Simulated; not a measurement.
# PSb, Hartree-Fock: a self-consistent calculation at fixed positions

Program: an electronic-structure code (development build), plane waves with its own PAW datasets. The cell is a known structure type with other elements put in, at an estimated volume. It was generated, and needn't be a real material.

## Input

Lengths are in Å, energies in eV and positions fractional. Keys for the starting density, mixing and convergence are left out.

```yaml
crystal:
  lattice:
    - [0.0, 2.751221, 2.751221]
    - [2.751221, 0.0, 2.751221]
    - [2.751221, 2.751221, 0.0]
  atoms:
    - { symbol: P, position: [0.0, 0.0, 0.0] }
    - { symbol: Sb, position: [0.5, 0.5, 0.5] }
kpoints:
  mp_grid: { grid: [3, 3, 3], shift: [0, 0, 0] }
magnetization:
  spin_polarized: false
scf:
  occupations: { method: fermi_dirac }
hamiltonian:
  pseudopotentials: { kind: paw }
  xc: hf
basis:
  ecutwfc: 420
```

## Result

The hybrid ran on the mesh above. Its free energy and density were then corrected to a 6×6×6 mesh, by adding the change that a PBE run showed between the two meshes.

- Free energy: -7164.0854 eV per cell, -3582.0427 eV per atom (its zero depends on the PAW datasets)
- Valence electrons: 20
- k-points at the start of the run: 4
- Spin: not polarised

Electrons near each atom are the smooth valence density's integral over a sphere (radii in Å: P 1.39, Sb 1.40). The spheres may overlap, only waves up to 11 Å⁻¹ are summed, and the values aren't ionic charges.

| Atom | Electrons |
|---|---|
| P 1 | 4.57 |
| Sb 2 | 12.96 |

Long-wave Fourier components of the smooth valence density, as its integral over the cell times exp(-iG·r), in electrons:

| h k l | d, Å | Re | Im |
|---|---|---|---|
| 0 0 1 | 3.177 | -7.18 | 0.00 |
| 0 1 0 | 3.177 | -7.18 | 0.00 |
| 1 0 0 | 3.177 | -7.18 | 0.00 |
| 1 1 1 | 3.177 | -7.18 | 0.00 |
| 0 1 1 | 2.751 | 9.60 | 0.00 |
| 1 0 1 | 2.751 | 9.60 | 0.00 |
| 1 1 0 | 2.751 | 9.60 | 0.00 |
| 0 1 -1 | 1.945 | 5.85 | 0.00 |
| 1 0 -1 | 1.945 | 5.85 | 0.00 |
| 1 1 2 | 1.945 | 5.85 | 0.00 |
| 1 2 1 | 1.945 | 5.85 | 0.00 |
| 1 -1 0 | 1.945 | 5.85 | 0.00 |
| 2 1 1 | 1.945 | 5.85 | 0.00 |
| 1 1 -1 | 1.659 | -4.74 | 0.00 |

A later search on this cell and these settings reached a lower state, so the state above isn't the ground state.
